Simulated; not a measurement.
# Sr16O15P, PBE: a self-consistent calculation at fixed positions

Program: an electronic-structure code (development build), plane waves with its own PAW datasets. The cell is a crystal's, with a point defect. It was generated, and needn't be a real material.

## Input

Lengths are in Å, energies in eV and positions fractional. Keys for the starting density, mixing and convergence are left out.

```yaml
crystal:
  lattice:
    - [-5.1209725, 5.1209725, 5.1209725]
    - [5.1209725, -5.1209725, 5.1209725]
    - [5.1209725, 5.1209725, -5.1209725]
  atoms:
    - { symbol: Sr, position: [0.0, 0.0, 0.0] }
    - { symbol: Sr, position: [0.0, 0.25, 0.75] }
    - { symbol: Sr, position: [0.0, 0.5, 0.5] }
    - { symbol: Sr, position: [0.0, 0.75, 0.25] }
    - { symbol: Sr, position: [0.25, 0.0, 0.75] }
    - { symbol: Sr, position: [0.25, 0.25, 0.5] }
    - { symbol: Sr, position: [0.25, 0.5, 0.25] }
    - { symbol: Sr, position: [0.25, 0.75, 0.0] }
    - { symbol: Sr, position: [0.5, 0.0, 0.5] }
    - { symbol: Sr, position: [0.5, 0.25, 0.25] }
    - { symbol: Sr, position: [0.5, 0.5, 0.0] }
    - { symbol: Sr, position: [0.5, 0.75, 0.75] }
    - { symbol: Sr, position: [0.75, 0.0, 0.25] }
    - { symbol: Sr, position: [0.75, 0.25, 0.0] }
    - { symbol: Sr, position: [0.75, 0.5, 0.75] }
    - { symbol: Sr, position: [0.75, 0.75, 0.5] }
    - { symbol: O, position: [0.5, 0.5, 0.5] }
    - { symbol: O, position: [0.5, 0.75, 0.25] }
    - { symbol: O, position: [0.5, 0.0, 0.0] }
    - { symbol: O, position: [0.5, 0.25, 0.75] }
    - { symbol: O, position: [0.75, 0.5, 0.25] }
    - { symbol: O, position: [0.75, 0.75, 0.0] }
    - { symbol: O, position: [0.75, 0.0, 0.75] }
    - { symbol: O, position: [0.75, 0.25, 0.5] }
    - { symbol: O, position: [0.0, 0.5, 0.0] }
    - { symbol: O, position: [0.0, 0.75, 0.75] }
    - { symbol: O, position: [0.0, 0.0, 0.5] }
    - { symbol: O, position: [0.0, 0.25, 0.25] }
    - { symbol: O, position: [0.25, 0.5, 0.75] }
    - { symbol: O, position: [0.25, 0.75, 0.5] }
    - { symbol: O, position: [0.25, 0.0, 0.25] }
    - { symbol: P, position: [0.25, 0.25, 0.0], spin: 1.0 }
kpoints:
  mp_grid: { grid: [3, 3, 3], shift: [0.5, 0.5, 0.5] }
magnetization:
  spin_polarized: true
scf:
  occupations: { method: fermi_dirac }
hamiltonian:
  pseudopotentials: { kind: paw }
  xc: pbe
basis:
  ecutwfc: 420
```

## Result

- Free energy: -66015.8398 eV per cell, -2062.9950 eV per atom (its zero depends on the PAW datasets)
- Energy extrapolated to zero smearing: -66015.7415 eV per cell
- Valence electrons: 255
- k-points at the start of the run: 4
- Spin: collinear

Electrons near each atom are the smooth valence density's integral over a sphere (radii in Å: Sr 1.40, O 0.95, P 1.39). The spheres may overlap, only waves up to 11 Å⁻¹ are summed, and the values aren't ionic charges. The spin moments are the program's own, from other spheres that don't overlap.

| Atom | Electrons | Spin moment, μB |
|---|---|---|
| Sr 1 | 8.27 | 0.01 |
| Sr 2 | 8.27 | 0.01 |
| Sr 3 | 8.17 | 0.00 |
| Sr 4 | 8.17 | 0.00 |
| Sr 5 | 8.27 | 0.01 |
| Sr 6 | 8.17 | 0.00 |
| Sr 7 | 8.27 | 0.01 |
| Sr 8 | 8.17 | 0.00 |
| Sr 9 | 8.17 | 0.00 |
| Sr 10 | 8.27 | 0.01 |
| Sr 11 | 8.27 | 0.01 |
| Sr 12 | 8.17 | 0.00 |
| Sr 13 | 8.17 | 0.00 |
| Sr 14 | 8.17 | 0.00 |
| Sr 15 | 8.17 | 0.00 |
| Sr 16 | 8.17 | 0.00 |
| O 17 | 5.64 | 0.00 |
| O 18 | 5.64 | 0.00 |
| O 19 | 5.64 | 0.00 |
| O 20 | 5.64 | 0.00 |
| O 21 | 5.64 | 0.00 |
| O 22 | 5.63 | 0.02 |
| O 23 | 5.64 | 0.00 |
| O 24 | 5.63 | 0.02 |
| O 25 | 5.64 | 0.00 |
| O 26 | 5.64 | 0.00 |
| O 27 | 5.64 | 0.00 |
| O 28 | 5.64 | 0.00 |
| O 29 | 5.64 | 0.00 |
| O 30 | 5.63 | 0.02 |
| O 31 | 5.64 | 0.00 |
| P 32 | 5.07 | 0.10 |

Long-wave Fourier components of the smooth valence density, as its integral over the cell times exp(-iG·r), in electrons:

| h k l | d, Å | Re | Im |
|---|---|---|---|
| 0 0 1 | 7.242 | -1.43 | 0.00 |
| 0 1 0 | 7.242 | 0.00 | 1.43 |
| 0 1 -1 | 7.242 | 0.00 | 1.43 |
| 1 0 0 | 7.242 | 0.00 | 1.43 |
| 1 0 -1 | 7.242 | 0.00 | 1.43 |
| 1 -1 0 | 7.242 | -1.43 | 0.00 |
| 1 1 -1 | 5.121 | 1.88 | 0.00 |
| 1 -1 1 | 5.121 | -1.88 | 0.00 |
| 1 -1 -1 | 5.121 | -1.88 | 0.00 |
| 0 1 1 | 4.181 | 0.00 | 2.19 |
| 0 1 -2 | 4.181 | 0.00 | 2.19 |
| 0 2 -1 | 4.181 | 2.19 | 0.00 |
| 1 0 1 | 4.181 | 0.00 | 2.19 |
| 1 0 -2 | 4.181 | 0.00 | 2.19 |

This state isn't known to be the ground state.
